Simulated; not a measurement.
# MnO3Bi, PBE +U: a self-consistent calculation at fixed positions

Program: an electronic-structure code (development build), plane waves with its own PAW datasets. The cell is a known structure type with other elements put in, at an estimated volume. It was generated, and needn't be a real material.

## Input

Lengths are in Å, energies in eV and positions fractional. Keys for the starting density, mixing and convergence are left out.

```yaml
crystal:
  lattice:
    - [4.08320027, 0.0, 0.0]
    - [0.0, 4.08320027, 0.0]
    - [0.0, 0.0, 4.08320027]
  atoms:
    - { symbol: Mn, position: [0.0, 0.0, 0.0], spin: 4.0 }
    - { symbol: O, position: [0.5, 0.0, 0.0] }
    - { symbol: O, position: [0.0, 0.5, 0.0] }
    - { symbol: O, position: [0.0, 0.0, 0.5] }
    - { symbol: Bi, position: [0.5, 0.5, 0.5] }
kpoints:
  mp_grid: { grid: [5, 5, 5], shift: [0.0, 0.0, 0.0] }
magnetization:
  spin_polarized: true
scf:
  occupations: { method: fermi_dirac }
hamiltonian:
  pseudopotentials: { kind: paw }
  xc: pbe
  hubbard:
    projectors: all-electron-ortho-atomic
    sites: [{ species: Mn, l: d, u_eff: 2.35 }]
basis:
  ecutwfc: 420
```

## Result

- Free energy: -17995.0143 eV per cell, -3599.0029 eV per atom (its zero depends on the PAW datasets)
- Energy extrapolated to zero smearing: -17994.9983 eV per cell
- Valence electrons: 48
- k-points at the start of the run: 10
- Spin: collinear
- Total spin moment of the cell: about 4.0 μB

Electrons near each atom are the smooth valence density's integral over a sphere (radii in Å: Mn 1.40, O 0.95, Bi 1.40). The spheres may overlap, only waves up to 11 Å⁻¹ are summed, and the values aren't ionic charges. The spin moments are the program's own, from other spheres that don't overlap.

| Atom | Electrons | Spin moment, μB |
|---|---|---|
| Mn 1 | 14.68 | 3.50 |
| O 2 | 5.57 | -0.03 |
| O 3 | 5.57 | -0.03 |
| O 4 | 5.57 | -0.03 |
| Bi 5 | 12.29 | 0.03 |

Eigenvalues of the Hubbard occupation matrices (spin up; spin down):

- Mn 1 3d: 0.76 0.76 0.99 0.99 0.99; 0.07 0.07 0.07 0.19 0.19

Long-wave Fourier components of the smooth valence density, as the integral over the cell of the density times exp(-iG·r), in electrons:

| h k l | d, Å | Re | Im |
|---|---|---|---|
| 0 0 1 | 4.083 | 7.03 | 0.00 |
| 0 1 0 | 4.083 | 7.03 | 0.00 |
| 1 0 0 | 4.083 | 7.03 | 0.00 |
| 0 1 1 | 2.887 | 13.1 | 0.00 |
| 0 1 -1 | 2.887 | 13.1 | 0.00 |
| 1 0 1 | 2.887 | 13.1 | 0.00 |
| 1 0 -1 | 2.887 | 13.1 | 0.00 |
| 1 1 0 | 2.887 | 13.1 | 0.00 |
| 1 -1 0 | 2.887 | 13.1 | 0.00 |
| 1 1 1 | 2.357 | -8.10 | 0.00 |
| 1 1 -1 | 2.357 | -8.10 | 0.00 |
| 1 -1 1 | 2.357 | -8.10 | 0.00 |
| 1 -1 -1 | 2.357 | -8.10 | 0.00 |
| 0 0 2 | 2.042 | 21.5 | 0.00 |

This state isn't known to be the ground state.
